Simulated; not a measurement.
# Li2Pt, r2SCAN: a self-consistent calculation at fixed positions

Program: an electronic-structure code (development build), plane waves with its own PAW datasets. The cell is a crystal's, with a point defect. It was generated, and needn't be a real material.

## Input

Lengths are in Å, energies in eV and positions fractional. Keys for the starting density, mixing and convergence are left out.

```yaml
crystal:
  lattice:
    - [-0.067775, 3.018662, 3.021424]
    - [2.959164, -0.170309, 3.123957]
    - [2.868936, 3.030968, -0.080081]
  atoms:
    - { symbol: Li, position: [0.502342, 0.497338, 0.532242] }
    - { symbol: Li, position: [0.315796, 0.214314, 0.228186] }
    - { symbol: Pt, position: [0.721852, 0.812495, 0.756649] }
kpoints:
  mp_grid: { grid: [5, 5, 5], shift: [0.5, 0.0, 0.0] }
magnetization:
  spin_polarized: false
scf:
  occupations: { method: fermi_dirac, width: 0.0281 }
  lower_state_search: "off"
hamiltonian:
  pseudopotentials: { kind: paw }
  xc: r2scan
basis:
  ecutwfc: 500
```

## Result

- Free energy: -12947.1789 eV per cell, -4315.7263 eV per atom (its zero depends on the PAW datasets)
- Energy extrapolated to zero smearing: -12947.1789 eV per cell
- Valence electrons: 24
- k-points at the start of the run: 63
- Spin: not polarised

Electrons near each atom are the smooth valence density's integral over a sphere (radii in Å: Li 1.40, Pt 1.40). The spheres may overlap, only waves up to 11 Å⁻¹ are summed, and the values aren't ionic charges.

| Atom | Electrons |
|---|---|
| Li 1 | 2.86 |
| Li 2 | 2.56 |
| Pt 3 | 16.91 |

Long-wave Fourier components of the smooth valence density, as its integral over the cell times exp(-iG·r), in electrons:

| h k l | d, Å | Re | Im |
|---|---|---|---|
| 0 1 0 | 3.663 | 3.42 | 9.92 |
| 0 0 1 | 3.519 | -1.15 | 11.0 |
| 1 0 0 | 3.511 | -5.05 | 10.5 |
| 1 1 1 | 3.405 | -4.95 | -9.47 |
| 1 1 0 | 3.109 | -11.0 | 2.77 |
| 1 0 1 | 3.103 | -11.1 | -1.44 |
| 0 1 1 | 2.945 | -9.56 | 3.53 |
| 0 1 -1 | 2.263 | 10.5 | -2.20 |
| 1 -1 0 | 2.194 | 9.07 | 3.04 |
| 1 2 1 | 2.143 | 8.73 | -4.37 |
| 2 1 1 | 2.135 | 10.0 | -1.61 |
| 1 0 -1 | 2.132 | 9.81 | 1.04 |
| 1 1 2 | 2.083 | 9.48 | -2.50 |
| 1 -1 1 | 1.923 | -5.10 | 4.21 |

This state isn't known to be the ground state.
